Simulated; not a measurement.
# Sn2N4S4C4, a composed functional: a self-consistent calculation at fixed positions

Program: an electronic-structure code (development build), plane waves with its own PAW datasets. The cell matches entry 4031450 of the Crystallography Open Database, at 1.050 times its volume per atom.

## Input

Lengths are in Å, energies in eV and positions fractional. Keys for the starting density, mixing and convergence are left out.

```yaml
crystal:
  lattice:
    - [5.757184, 0.0, 0.0]
    - [-0.290674, 4.995681, 0.0]
    - [1.918255, 1.358777, 10.139737]
  atoms:
    - { symbol: Sn, position: [0.1862, 0.1712, 0.2562] }
    - { symbol: Sn, position: [0.8138, 0.8288, 0.7438] }
    - { symbol: "N", position: [0.775, 0.083, 0.907] }
    - { symbol: "N", position: [0.225, 0.917, 0.093] }
    - { symbol: "N", position: [0.413, 0.863, 0.348] }
    - { symbol: "N", position: [0.587, 0.137, 0.652] }
    - { symbol: S, position: [0.8602, 0.7348, 0.4042] }
    - { symbol: S, position: [0.1398, 0.2652, 0.5958] }
    - { symbol: C, position: [0.597, 0.814, 0.371] }
    - { symbol: C, position: [0.403, 0.186, 0.629] }
    - { symbol: C, position: [0.747, 0.203, 0.999] }
    - { symbol: C, position: [0.253, 0.797, 0.001] }
    - { symbol: S, position: [0.7159, 0.3773, 0.1245] }
    - { symbol: S, position: [0.2841, 0.6227, 0.8755] }
kpoints:
  mp_grid: { grid: [3, 4, 2], shift: [0.0, 0.0, 0.5] }
magnetization:
  spin_polarized: false
scf:
  occupations: { method: fermi_dirac }
  lower_state_search: "off"
hamiltonian:
  pseudopotentials: { kind: paw }
  xc: { exchange: rpw86, correlation: pbe }
basis:
  ecutwfc: 420
```

## Result

- Free energy: -18383.6602 eV per cell, -1313.1186 eV per atom (its zero depends on the PAW datasets)
- Energy extrapolated to zero smearing: -18383.6602 eV per cell
- Valence electrons: 88
- k-points at the start of the run: 12
- Spin: not polarised

Electrons near each atom are the smooth valence density's integral over a sphere (radii in Å: Sn 1.40, N 1.02, S 1.32, C 1.06). The spheres may overlap, only waves up to 11 Å⁻¹ are summed, and the values aren't ionic charges.

| Atom | Electrons |
|---|---|
| Sn 1 | 12.00 |
| Sn 2 | 12.00 |
| N 3 | 5.33 |
| N 4 | 5.33 |
| N 5 | 5.36 |
| N 6 | 5.36 |
| S 7 | 5.56 |
| S 8 | 5.56 |
| C 9 | 4.82 |
| C 10 | 4.82 |
| C 11 | 4.78 |
| C 12 | 4.78 |
| S 13 | 5.60 |
| S 14 | 5.60 |

Long-wave Fourier components of the smooth valence density, as its integral over the cell times exp(-iG·r), in electrons:

| h k l | d, Å | Re | Im |
|---|---|---|---|
| 0 0 1 | 10.140 | 2.57 | 0.00 |
| 1 0 0 | 5.639 | 1.23 | 0.00 |
| 1 0 1 | 5.390 | -13.9 | 0.00 |
| 0 0 2 | 5.070 | -12.2 | 0.00 |
| 0 1 0 | 4.951 | 20.7 | 0.00 |
| 0 1 1 | 4.702 | -7.41 | 0.00 |
| 1 0 -1 | 4.568 | 18.3 | 0.00 |
| 0 1 -1 | 4.233 | 5.18 | 0.00 |
| 1 0 2 | 4.194 | -6.47 | 0.00 |
| 1 -1 0 | 3.882 | 5.95 | 0.00 |
| 0 1 2 | 3.804 | -23.9 | 0.00 |
| 1 -1 1 | 3.661 | -17.9 | 0.00 |
| 1 1 1 | 3.632 | -4.53 | 0.00 |
| 1 -1 -1 | 3.591 | -4.35 | 0.00 |

This state isn't known to be the ground state.
